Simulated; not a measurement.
# Lu6InFe, PBE: a self-consistent calculation at fixed positions

Program: an electronic-structure code (development build), plane waves with its own PAW datasets. The cell is a crystal's, with a point defect. It was generated, and needn't be a real material.

## Input

Lengths are in Å, energies in eV and positions fractional. Keys for the starting density, mixing and convergence are left out.

```yaml
crystal:
  lattice:
    - [7.805037, 0.099729, 0.104016]
    - [-3.816151, 6.83541, 0.072548]
    - [0.053579, 0.074085, 4.114311]
  atoms:
    - { symbol: Lu, position: [0.581975, 0.981725, 0.503061] }
    - { symbol: Lu, position: [0.414321, 0.398806, 0.552574] }
    - { symbol: Lu, position: [0.019181, 0.624578, 0.480368] }
    - { symbol: In, position: [0.346856, 0.648171, 0.996271] }
    - { symbol: Lu, position: [0.230032, 0.986048, 0.013012] }
    - { symbol: Lu, position: [0.756414, 0.763195, 0.007109] }
    - { symbol: Lu, position: [0.011199, 0.26235, 0.029213] }
    - { symbol: Fe, position: [0.004797, 0.992067, 0.523788] }
kpoints:
  mp_grid: { grid: [3, 3, 5], shift: [0.5, 0.0, 0.0] }
magnetization:
  spin_polarized: false
scf:
  occupations: { method: fermi_dirac }
  lower_state_search: "off"
hamiltonian:
  pseudopotentials: { kind: paw }
  xc: pbe
basis:
  ecutwfc: 420
```

## Result

- Free energy: -98472.2118 eV per cell, -12309.0265 eV per atom (its zero depends on the PAW datasets)
- Energy extrapolated to zero smearing: -98472.0434 eV per cell
- Valence electrons: 179
- k-points at the start of the run: 23
- Spin: not polarised

Electrons near each atom are the smooth valence density's integral over a sphere (radii in Å: Lu 1.40, In 1.40, Fe 1.40). The spheres may overlap, only waves up to 11 Å⁻¹ are summed, and the values aren't ionic charges.

| Atom | Electrons |
|---|---|
| Lu 1 | 22.75 |
| Lu 2 | 22.76 |
| Lu 3 | 22.82 |
| In 4 | 11.78 |
| Lu 5 | 22.99 |
| Lu 6 | 22.95 |
| Lu 7 | 22.85 |
| Fe 8 | 15.66 |

Long-wave Fourier components of the smooth valence density, as its integral over the cell times exp(-iG·r), in electrons:

| h k l | d, Å | Re | Im |
|---|---|---|---|
| 0 1 0 | 6.880 | 19.1 | 17.3 |
| 1 0 0 | 6.859 | 18.2 | -14.6 |
| 1 -1 0 | 6.716 | 21.1 | 7.90 |
| 0 0 1 | 4.111 | -2.61 | 0.46 |
| 1 1 0 | 3.997 | -18.4 | 5.56 |
| 1 -2 0 | 3.912 | -22.6 | 0.46 |
| 2 -1 0 | 3.901 | -22.5 | -4.45 |
| 1 0 1 | 3.591 | 19.1 | -15.5 |
| 0 1 1 | 3.586 | 12.5 | 1.04 |
| 1 -1 1 | 3.514 | 17.0 | 20.2 |
| 1 -1 -1 | 3.499 | 15.4 | 3.28 |
| 0 1 -1 | 3.475 | 7.41 | 5.85 |
| 1 0 -1 | 3.465 | 15.0 | 3.97 |
| 0 2 0 | 3.440 | 15.0 | 5.74 |

This state isn't known to be the ground state.
